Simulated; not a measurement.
# K2SnAsSb2, PBE: a self-consistent calculation at fixed positions

Program: an electronic-structure code (development build), plane waves with its own PAW datasets. The cell is a crystal's, with a point defect. It was generated, and needn't be a real material.

## Input

Lengths are in Å, energies in eV and positions fractional. Keys for the starting density, mixing and convergence are left out.

```yaml
crystal:
  lattice:
    - [2.18703, 3.768021, 0.007006]
    - [-2.187576, 3.768336, 0.004035]
    - [0.008975, 0.019257, 13.20088]
  atoms:
    - { symbol: K, position: [0.32029, 0.340966, 0.706422] }
    - { symbol: K, position: [0.68363, 0.658838, 0.202037] }
    - { symbol: Sn, position: [0.984846, 0.004932, 0.001108] }
    - { symbol: As, position: [0.006062, 0.994276, 0.499339] }
    - { symbol: Sb, position: [0.355559, 0.316477, 0.393215] }
    - { symbol: Sb, position: [0.675974, 0.656617, 0.891302] }
kpoints:
  mp_grid: { grid: [5, 5, 2], shift: [0.5, 0.5, 0.0] }
magnetization:
  spin_polarized: false
scf:
  occupations: { method: fermi_dirac }
  lower_state_search: "off"
hamiltonian:
  pseudopotentials: { kind: paw }
  xc: pbe
basis:
  ecutwfc: 420
```

## Result

- Free energy: -26926.2949 eV per cell, -4487.7158 eV per atom (its zero depends on the PAW datasets)
- Energy extrapolated to zero smearing: -26926.2535 eV per cell
- Valence electrons: 77
- k-points at the start of the run: 26
- Spin: not polarised

Electrons near each atom are the smooth valence density's integral over a sphere (radii in Å: K 1.40, Sn 1.40, As 1.40, Sb 1.40). The spheres may overlap, only waves up to 11 Å⁻¹ are summed, and the values aren't ionic charges.

| Atom | Electrons |
|---|---|
| K 1 | 7.83 |
| K 2 | 7.84 |
| Sn 3 | 12.21 |
| As 4 | 13.78 |
| Sb 5 | 12.98 |
| Sb 6 | 13.15 |

Long-wave Fourier components of the smooth valence density, as its integral over the cell times exp(-iG·r), in electrons:

| h k l | d, Å | Re | Im |
|---|---|---|---|
| 0 0 1 | 13.201 | -0.98 | 0.06 |
| 0 0 2 | 6.600 | 18.8 | 17.4 |
| 0 0 3 | 4.400 | -2.47 | -0.96 |
| 0 1 0 | 3.784 | 4.59 | -0.65 |
| 1 0 0 | 3.783 | 4.95 | 1.73 |
| 1 1 0 | 3.768 | 4.53 | 0.74 |
| 1 0 1 | 3.639 | -1.10 | 18.5 |
| 0 1 1 | 3.638 | -4.82 | 14.9 |
| 0 1 -1 | 3.637 | -1.19 | 17.3 |
| 1 0 -1 | 3.634 | 0.16 | 17.1 |
| 1 1 1 | 3.626 | -0.25 | -16.4 |
| 1 1 -1 | 3.621 | -3.92 | -15.8 |
| 0 0 4 | 3.300 | 6.46 | 17.6 |
| 1 0 2 | 3.286 | 20.2 | -6.97 |

This state isn't known to be the ground state.
